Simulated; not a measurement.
# Li2, a composed functional: a self-consistent calculation at fixed positions

Program: an electronic-structure code (development build), plane waves with its own PAW datasets. The system is an isolated atom, molecule or cluster in a periodic box.

## Input

Lengths are in Å, energies in eV and positions fractional. Keys for the starting density, mixing and convergence are left out.

```yaml
crystal:
  lattice:
    - [10.921766, 0.0, 0.0]
    - [0.0, 11.901102, 0.0]
    - [0.0, 0.0, 14.614824]
  atoms:
    - { symbol: Li, position: [0.027152, 0.910283, 0.26775] }
    - { symbol: Li, position: [0.059159, 0.974304, 0.473426] }
kpoints:
  mp_grid: { grid: [1, 1, 1], shift: [0.0, 0.0, 0.0] }
magnetization:
  spin_polarized: false
scf:
  occupations: { method: methfessel_paxton, width: 0.014 }
  lower_state_search: "off"
hamiltonian:
  pseudopotentials: { kind: paw }
  xc: { exchange: r2scan, correlation: pbe }
basis:
  ecutwfc: 500
```

## Result

- Free energy: -408.0327 eV per cell, -204.0163 eV per atom (its zero depends on the PAW datasets)
- Energy extrapolated to zero smearing: -408.0327 eV per cell
- Valence electrons: 6
- k-points at the start of the run: 1
- Spin: not polarised

Electrons near each atom are the smooth valence density's integral over a sphere (radii in Å: Li 1.40). The spheres may overlap, only waves up to 11 Å⁻¹ are summed, and the values aren't ionic charges.

| Atom | Electrons |
|---|---|
| Li 1 | 2.22 |
| Li 2 | 2.22 |

Long-wave Fourier components of the smooth valence density, as its integral over the cell times exp(-iG·r), in electrons:

| h k l | d, Å | Re | Im |
|---|---|---|---|
| 0 0 1 | 14.615 | -3.30 | -3.49 |
| 0 1 0 | 11.901 | 5.12 | 1.94 |
| 1 0 0 | 10.922 | 5.26 | -1.46 |
| 0 1 1 | 9.228 | -1.49 | -3.56 |
| 0 1 -1 | 9.228 | -4.41 | 2.13 |
| 1 0 1 | 8.749 | -3.52 | -2.12 |
| 1 0 -1 | 8.749 | -2.17 | 4.09 |
| 1 1 0 | 8.047 | 4.93 | 0.45 |
| 1 -1 0 | 8.047 | 4.13 | -3.04 |
| 0 0 2 | 7.307 | -0.11 | 1.97 |
| 1 1 1 | 7.049 | -2.00 | -2.54 |
| 1 1 -1 | 7.049 | -3.54 | 3.11 |
| 1 -1 1 | 7.049 | -4.29 | -0.78 |
| 1 -1 -1 | 7.049 | -0.48 | 3.82 |

This state isn't known to be the ground state.
